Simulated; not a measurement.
# Y2Cl2Mo2O8, a composed functional: a self-consistent calculation at fixed positions

Program: an electronic-structure code (development build), plane waves with its own PAW datasets. The cell is a slab in vacuum. It was generated, and needn't be a real material.

## Input

Lengths are in Å, energies in eV and positions fractional. Keys for the starting density, mixing and convergence are left out.

```yaml
crystal:
  lattice:
    - [6.278864, 0.0, 0.0]
    - [-1.830091, 6.626249, 0.0]
    - [0.0, 0.0, 22.30975505]
  atoms:
    - { symbol: "Y", position: [0.691535, 0.921487, 0.44105631] }
    - { symbol: "Y", position: [0.954804, 0.204046, 0.59028229] }
    - { symbol: Cl, position: [0.962855, 0.243873, 0.38527938] }
    - { symbol: Cl, position: [0.997774, 0.769445, 0.38099925] }
    - { symbol: Mo, position: [0.497106, 0.310418, 0.47878548], spin: 2.0 }
    - { symbol: Mo, position: [0.137341, 0.810465, 0.55211217], spin: -2.0 }
    - { symbol: O, position: [0.588326, 0.577324, 0.46088544] }
    - { symbol: O, position: [0.046619, 0.547449, 0.57036395] }
    - { symbol: O, position: [0.376678, 0.850651, 0.50649624] }
    - { symbol: O, position: [0.262279, 0.274479, 0.52631879] }
    - { symbol: O, position: [0.183799, 0.958625, 0.61900075] }
    - { symbol: O, position: [0.714064, 0.215501, 0.51212191] }
    - { symbol: O, position: [0.453891, 0.173624, 0.41223913] }
    - { symbol: O, position: [0.933546, 0.908088, 0.51926569] }
kpoints:
  mp_grid: { grid: [3, 3, 1], shift: [0.5, 0.5, 0.0] }
magnetization:
  spin_polarized: true
scf:
  occupations: { method: fermi_dirac }
hamiltonian:
  pseudopotentials: { kind: paw }
  xc: { exchange: { b88: 0.21, rpw86: 0.79 }, correlation: vwn5 }
efield:
  axis: 3
  dipole_correction: true
basis:
  ecutwfc: 420
```

## Result

- Free energy: -24806.6240 eV per cell, -1771.9017 eV per atom (its zero depends on the PAW datasets)
- Energy extrapolated to zero smearing: -24806.5554 eV per cell
- Valence electrons: 112
- k-points at the start of the run: 5
- Spin: collinear
- Total spin moment of the cell: about 0.0 μB

Electrons near each atom are the smooth valence density's integral over a sphere (radii in Å: Y 1.40, Cl 1.28, Mo 1.40, O 0.95). The spheres may overlap, only waves up to 11 Å⁻¹ are summed, and the values aren't ionic charges. The spin moments are the program's own, from other spheres that don't overlap.

| Atom | Electrons | Spin moment, μB |
|---|---|---|
| Y 1 | 8.68 | 0.00 |
| Y 2 | 8.67 | -0.04 |
| Cl 3 | 6.15 | 0.12 |
| Cl 4 | 6.13 | 0.14 |
| Mo 5 | 14.14 | 0.00 |
| Mo 6 | 14.25 | -0.01 |
| O 7 | 5.71 | 0.00 |
| O 8 | 5.75 | 0.00 |
| O 9 | 5.74 | 0.00 |
| O 10 | 5.77 | 0.00 |
| O 11 | 5.71 | 0.00 |
| O 12 | 5.78 | 0.00 |
| O 13 | 5.69 | 0.00 |
| O 14 | 5.82 | 0.00 |

Long-wave Fourier components of the smooth valence density, as its integral over the cell times exp(-iG·r), in electrons:

| h k l | d, Å | Re | Im |
|---|---|---|---|
| 0 0 1 | 22.310 | -101 | -0.57 |
| 0 0 2 | 11.155 | 71.3 | -0.47 |
| 0 0 3 | 7.437 | -37.0 | 3.38 |
| 0 1 0 | 6.626 | 17.4 | -7.09 |
| 0 1 1 | 6.352 | -16.6 | 8.28 |
| 0 1 -1 | 6.352 | -12.6 | 4.53 |
| 1 0 0 | 6.052 | 10.1 | -4.58 |
| 1 0 1 | 5.841 | 4.60 | 13.0 |
| 1 0 -1 | 5.841 | -15.2 | -5.84 |
| 0 1 2 | 5.697 | 11.5 | -7.17 |
| 0 1 -2 | 5.697 | 3.90 | -2.04 |
| 0 0 4 | 5.577 | 10.2 | -6.76 |
| 1 0 2 | 5.320 | -22.9 | -19.8 |
| 1 0 -2 | 5.320 | 10.4 | 17.4 |

This state isn't known to be the ground state.
